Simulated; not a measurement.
# YPd2Si2, a composed functional: a self-consistent calculation at fixed positions

Program: an electronic-structure code (development build), plane waves with its own PAW datasets. The cell is a known structure type with other elements put in, at an estimated volume. It was generated, and needn't be a real material.

## Input

Lengths are in Å, energies in eV and positions fractional. Keys for the starting density, mixing and convergence are left out.

```yaml
crystal:
  lattice:
    - [0.0, 4.21896409, 0.0]
    - [4.21896409, 0.0, 0.0]
    - [2.10948154, 2.10948154, -4.8647036]
  atoms:
    - { symbol: "Y", position: [0.0, 0.0, 0.0] }
    - { symbol: Pd, position: [0.75, 0.25, 0.5], spin: 1.0 }
    - { symbol: Pd, position: [0.25, 0.75, 0.5], spin: 1.0 }
    - { symbol: Si, position: [0.375, 0.375, 0.25] }
    - { symbol: Si, position: [0.625, 0.625, 0.75] }
kpoints:
  mp_grid: { grid: [3, 3, 2], shift: [0, 0, 0] }
magnetization:
  spin_polarized: true
scf:
  occupations: { method: fermi_dirac, width: 0.0127 }
hamiltonian:
  pseudopotentials: { kind: paw }
  xc:
    exchange: pbe
    correlation: pbe
    exx: { coeff: 0.316, omega: 0.325 }
basis:
  ecutwfc: 420
```

## Result

The hybrid ran on the mesh above. Its free energy and density were then corrected to a 5×5×4 mesh, by adding the change that a PBE run showed between the two meshes.

- Free energy: -19081.7183 eV per cell, -3816.3437 eV per atom (its zero depends on the PAW datasets)
- Valence electrons: 55
- k-points at the start of the run: 8
- Spin: collinear
- Total spin moment of the cell: about 0.0 μB

Electrons near each atom are the smooth valence density's integral over a sphere (radii in Å: Y 1.40, Pd 1.40, Si 1.40). The spheres may overlap, only waves up to 11 Å⁻¹ are summed, and the values aren't ionic charges. The spin moments are the program's own, from other spheres that don't overlap.

| Atom | Electrons | Spin moment, μB |
|---|---|---|
| Y 1 | 8.73 | 0.02 |
| Pd 2 | 17.65 | 0.02 |
| Pd 3 | 17.65 | 0.02 |
| Si 4 | 3.65 | 0.01 |
| Si 5 | 3.65 | 0.01 |

Long-wave Fourier components of the smooth valence density, as its integral over the cell times exp(-iG·r), in electrons:

| h k l | d, Å | Re | Im |
|---|---|---|---|
| 0 0 1 | 4.865 | -22.4 | 0.00 |
| 0 1 0 | 3.871 | 4.01 | 0.00 |
| 1 0 0 | 3.871 | 4.01 | 0.00 |
| 0 1 1 | 3.871 | 4.02 | 0.00 |
| 1 0 1 | 3.871 | 4.02 | 0.00 |
| 1 1 1 | 2.983 | -16.1 | 0.00 |
| 1 -1 0 | 2.983 | -16.1 | 0.00 |
| 0 1 2 | 2.571 | 5.04 | 0.00 |
| 0 1 -1 | 2.571 | 5.03 | 0.00 |
| 1 0 2 | 2.571 | 5.04 | 0.00 |
| 1 0 -1 | 2.571 | 5.03 | 0.00 |
| 1 1 0 | 2.543 | 24.3 | 0.00 |
| 1 1 2 | 2.543 | 24.3 | 0.00 |
| 1 -1 1 | 2.543 | 24.3 | 0.00 |

This state isn't known to be the ground state.
